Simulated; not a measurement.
# COH2, PBE: a self-consistent calculation at fixed positions

Program: an electronic-structure code (development build), plane waves with its own PAW datasets. The system is an isolated atom, molecule or cluster in a periodic box.

## Input

Lengths are in Å, energies in eV and positions fractional. Keys for the starting density, mixing and convergence are left out.

```yaml
crystal:
  lattice:
    - [11.625425, 0.0, 0.0]
    - [0.0, 10.785221, 0.0]
    - [0.0, 0.0, 11.367425]
  atoms:
    - { symbol: C, position: [0.48850047, 0.48704842, 0.501220627] }
    - { symbol: O, position: [0.418304491, 0.450891769, 0.427798506] }
    - { symbol: H, position: [0.581695509, 0.455312311, 0.487972275] }
    - { symbol: H, position: [0.464702226, 0.549108231, 0.572201494] }
kpoints:
  mp_grid: { grid: [1, 1, 1], shift: [0.0, 0.0, 0.0] }
magnetization:
  spin_polarized: false
scf:
  occupations: { method: fermi_dirac, width: 0.0296 }
  lower_state_search: "off"
hamiltonian:
  pseudopotentials: { kind: paw }
  xc: pbe
basis:
  ecutwfc: 420
```

## Result

- Free energy: -848.8112 eV per cell, -212.2028 eV per atom (its zero depends on the PAW datasets)
- Energy extrapolated to zero smearing: -848.8112 eV per cell
- Valence electrons: 12
- k-points at the start of the run: 1
- Spin: not polarised

Electrons near each atom are the smooth valence density's integral over a sphere (radii in Å: C 1.06, O 0.95, H 0.66). The spheres may overlap, only waves up to 11 Å⁻¹ are summed, and the values aren't ionic charges.

| Atom | Electrons |
|---|---|
| C 1 | 4.92 |
| O 2 | 5.87 |
| H 3 | 0.82 |
| H 4 | 0.88 |

Long-wave Fourier components of the smooth valence density, as its integral over the cell times exp(-iG·r), in electrons:

| h k l | d, Å | Re | Im |
|---|---|---|---|
| 1 0 0 | 11.625 | -10.7 | -3.03 |
| 0 0 1 | 11.367 | -10.9 | -2.35 |
| 0 1 0 | 10.785 | -11.2 | -2.14 |
| 1 0 1 | 8.128 | 8.55 | 4.58 |
| 1 0 -1 | 8.128 | 10.9 | 0.69 |
| 1 1 0 | 7.907 | 9.26 | 4.64 |
| 1 -1 0 | 7.907 | 10.7 | 0.99 |
| 0 1 1 | 7.824 | 9.26 | 4.08 |
| 0 1 -1 | 7.824 | 11.1 | -0.25 |
| 1 1 1 | 6.491 | -6.57 | -5.47 |
| 1 1 -1 | 6.491 | -10.4 | -2.69 |
| 1 -1 1 | 6.491 | -9.46 | -3.00 |
| 1 -1 -1 | 6.491 | -10.0 | 1.38 |
| 2 0 0 | 5.813 | 7.36 | 4.96 |

This state isn't known to be the ground state.
